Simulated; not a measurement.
# Se16Sc16S, r2SCAN: a self-consistent calculation at fixed positions

Program: an electronic-structure code (development build), plane waves with its own PAW datasets. The cell is a crystal's, with a point defect. It was generated, and needn't be a real material.

## Input

Lengths are in Å, energies in eV and positions fractional. Keys for the starting density, mixing and convergence are left out.

```yaml
crystal:
  lattice:
    - [-2.776158, 5.218216, 2.665167]
    - [2.867223, -5.248166, 8.146467]
    - [8.22358, 5.120236, 2.756232]
  atoms:
    - { symbol: Se, position: [0.259575, 0.129861, 0.352275] }
    - { symbol: Se, position: [0.272874, 0.39069, 0.631284] }
    - { symbol: Se, position: [0.259474, 0.628815, 0.869887] }
    - { symbol: Se, position: [0.270574, 0.875177, 0.146782] }
    - { symbol: Se, position: [0.766466, 0.133113, 0.875016] }
    - { symbol: Se, position: [0.73297, 0.486957, 0.737903] }
    - { symbol: Se, position: [0.762585, 0.356436, 0.133315] }
    - { symbol: Se, position: [0.734439, 0.749062, 0.994693] }
    - { symbol: Se, position: [0.736777, 0.634849, 0.380273] }
    - { symbol: Se, position: [0.736617, 0.978259, 0.257971] }
    - { symbol: Se, position: [0.752821, 0.873324, 0.632469] }
    - { symbol: Se, position: [0.744599, 0.238828, 0.502222] }
    - { symbol: Se, position: [0.235101, 0.495279, 0.244321] }
    - { symbol: Se, position: [0.241907, 0.750702, 0.493049] }
    - { symbol: Se, position: [0.22849, 0.014596, 0.767866] }
    - { symbol: Se, position: [0.245643, 0.246189, 0.006537] }
    - { symbol: Sc, position: [0.025155, 0.009001, 0.995384] }
    - { symbol: Sc, position: [0.983757, 0.222106, 0.257623] }
    - { symbol: Sc, position: [0.013015, 0.516026, 0.475284] }
    - { symbol: Sc, position: [0.975625, 0.746364, 0.770566] }
    - { symbol: Sc, position: [0.556175, 0.991991, 0.497261] }
    - { symbol: Sc, position: [0.509097, 0.24851, 0.756171] }
    - { symbol: Sc, position: [0.50214, 0.622859, 0.619327] }
    - { symbol: Sc, position: [0.501076, 0.489161, 0.997502] }
    - { symbol: Sc, position: [0.499235, 0.872399, 0.865187] }
    - { symbol: Sc, position: [0.511974, 0.746456, 0.257213] }
    - { symbol: Sc, position: [0.525245, 0.118008, 0.109816] }
    - { symbol: Sc, position: [0.51592, 0.363838, 0.382082] }
    - { symbol: Sc, position: [0.998656, 0.628807, 0.111089] }
    - { symbol: Sc, position: [0.002374, 0.876717, 0.381133] }
    - { symbol: Sc, position: [0.024869, 0.11771, 0.619464] }
    - { symbol: Sc, position: [0.000113, 0.370367, 0.879536] }
    - { symbol: S, position: [0.639568, 0.932971, 0.05873] }
kpoints:
  mp_grid: { grid: [3, 2, 2], shift: [0.5, 0.5, 0.5] }
magnetization:
  spin_polarized: false
scf:
  occupations: { method: fermi_dirac, width: 0.1017 }
  lower_state_search: "off"
hamiltonian:
  pseudopotentials: { kind: paw }
  xc: r2scan
basis:
  ecutwfc: 500
```

## Result

- Free energy: -122852.5860 eV per cell, -3722.8056 eV per atom (its zero depends on the PAW datasets)
- Energy extrapolated to zero smearing: -122852.3086 eV per cell
- Valence electrons: 438
- k-points at the start of the run: 6
- Spin: not polarised

Electrons near each atom are the smooth valence density's integral over a sphere (radii in Å: Se 1.40, Sc 1.40, S 1.32). The spheres may overlap, only waves up to 11 Å⁻¹ are summed, and the values aren't ionic charges.

| Atom | Electrons |
|---|---|
| Se 1 | 15.37 |
| Se 2 | 15.36 |
| Se 3 | 15.37 |
| Se 4 | 15.51 |
| Se 5 | 15.54 |
| Se 6 | 15.38 |
| Se 7 | 15.36 |
| Se 8 | 15.58 |
| Se 9 | 15.45 |
| Se 10 | 15.63 |
| Se 11 | 15.51 |
| Se 12 | 15.40 |
| Se 13 | 15.31 |
| Se 14 | 15.39 |
| Se 15 | 15.46 |
| Se 16 | 15.42 |
| Sc 17 | 9.92 |
| Sc 18 | 9.79 |
| Sc 19 | 9.65 |
| Sc 20 | 9.67 |
| Sc 21 | 9.82 |
| Sc 22 | 9.76 |
| Sc 23 | 9.81 |
| Sc 24 | 9.59 |
| Sc 25 | 9.85 |
| Sc 26 | 10.08 |
| Sc 27 | 10.07 |
| Sc 28 | 9.60 |
| Sc 29 | 9.57 |
| Sc 30 | 9.78 |
| Sc 31 | 9.65 |
| Sc 32 | 9.67 |
| S 33 | 6.41 |

Long-wave Fourier components of the smooth valence density, as the integral over the cell of the density times exp(-iG·r), in electrons:

| h k l | d, Å | Re | Im |
|---|---|---|---|
| 0 0 1 | 9.650 | 6.05 | -4.13 |
| 0 1 0 | 9.614 | 9.52 | 1.86 |
| 0 1 1 | 7.774 | 8.80 | -10.4 |
| 1 0 0 | 6.187 | -7.04 | 9.72 |
| 0 1 -1 | 6.135 | 4.03 | 1.67 |
| 1 -1 0 | 5.914 | 4.05 | 11.8 |
| 1 0 1 | 5.822 | -0.77 | -2.90 |
| 1 -1 1 | 5.200 | 0.58 | 13.7 |
| 1 -1 -1 | 4.898 | -6.84 | -7.16 |
| 0 0 2 | 4.825 | -2.43 | 7.48 |
| 0 2 0 | 4.807 | -3.41 | -0.11 |
| 1 1 1 | 4.786 | -10.5 | 2.35 |
| 0 1 2 | 4.781 | -5.21 | 4.89 |
| 0 2 1 | 4.768 | 1.84 | 4.23 |

This state isn't known to be the ground state.
